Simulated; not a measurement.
# Ti4Os4, a composed functional: a self-consistent calculation at fixed positions

Program: an electronic-structure code (development build), plane waves with its own PAW datasets. The cell is strained, with displaced atoms. It was generated, and needn't be a real material.

## Input

Lengths are in Å, energies in eV and positions fractional. Keys for the starting density, mixing and convergence are left out.

```yaml
crystal:
  lattice:
    - [3.072295, -0.001614, -3.056668]
    - [0.013788, 6.139313, 0.017015]
    - [3.082737, 0.015402, 3.06711]
  atoms:
    - { symbol: Ti, position: [0.000905, 0.251512, 0.515794] }
    - { symbol: Ti, position: [0.001242, 0.766493, 0.487145] }
    - { symbol: Ti, position: [0.509182, 0.265456, 0.026756] }
    - { symbol: Ti, position: [0.509622, 0.73774, 0.017274] }
    - { symbol: Os, position: [0.99186, 0.99578, 0.99625] }
    - { symbol: Os, position: [0.004308, 0.526757, 0.997524] }
    - { symbol: Os, position: [0.50705, 0.986856, 0.474373] }
    - { symbol: Os, position: [0.511911, 0.519442, 0.46803] }
kpoints:
  mp_grid: { grid: [4, 3, 4], shift: [0.5, 0.5, 0.5] }
magnetization:
  spin_polarized: false
scf:
  occupations: { method: cold, width: 0.1601 }
  lower_state_search: "off"
hamiltonian:
  pseudopotentials: { kind: paw }
  xc: { exchange: slater, correlation: vwn5 }
basis:
  ecutwfc: 420
```

## Result

- Free energy: -54284.0969 eV per cell, -6785.5121 eV per atom (its zero depends on the PAW datasets)
- Energy extrapolated to zero smearing: -54284.0890 eV per cell
- Valence electrons: 112
- k-points at the start of the run: 24
- Spin: not polarised

Electrons near each atom are the smooth valence density's integral over a sphere (radii in Å: Ti 1.40, Os 1.40). The spheres may overlap, only waves up to 11 Å⁻¹ are summed, and the values aren't ionic charges.

| Atom | Electrons |
|---|---|
| Ti 1 | 11.25 |
| Ti 2 | 11.62 |
| Ti 3 | 11.33 |
| Ti 4 | 11.73 |
| Os 5 | 15.03 |
| Os 6 | 15.09 |
| Os 7 | 15.07 |
| Os 8 | 15.14 |

Long-wave Fourier components of the smooth valence density, as its integral over the cell times exp(-iG·r), in electrons:

| h k l | d, Å | Re | Im |
|---|---|---|---|
| 0 1 0 | 6.139 | -0.58 | 5.50 |
| 0 0 1 | 4.348 | 0.30 | -6.31 |
| 1 0 0 | 4.334 | 0.06 | 2.72 |
| 0 1 1 | 3.560 | -0.82 | 0.67 |
| 1 -1 0 | 3.542 | 2.41 | 0.58 |
| 1 1 0 | 3.539 | 2.19 | 0.25 |
| 0 1 -1 | 3.537 | -3.56 | -0.59 |
| 1 0 1 | 3.078 | 7.71 | 6.11 |
| 0 2 0 | 3.070 | 6.85 | -1.34 |
| 1 0 -1 | 3.062 | 6.97 | -5.86 |
| 1 1 1 | 2.756 | 2.01 | 3.49 |
| 1 -1 1 | 2.746 | -0.72 | -2.81 |
| 1 -1 -1 | 2.746 | 2.00 | -1.84 |
| 1 1 -1 | 2.734 | -0.36 | 4.46 |

This state isn't known to be the ground state.
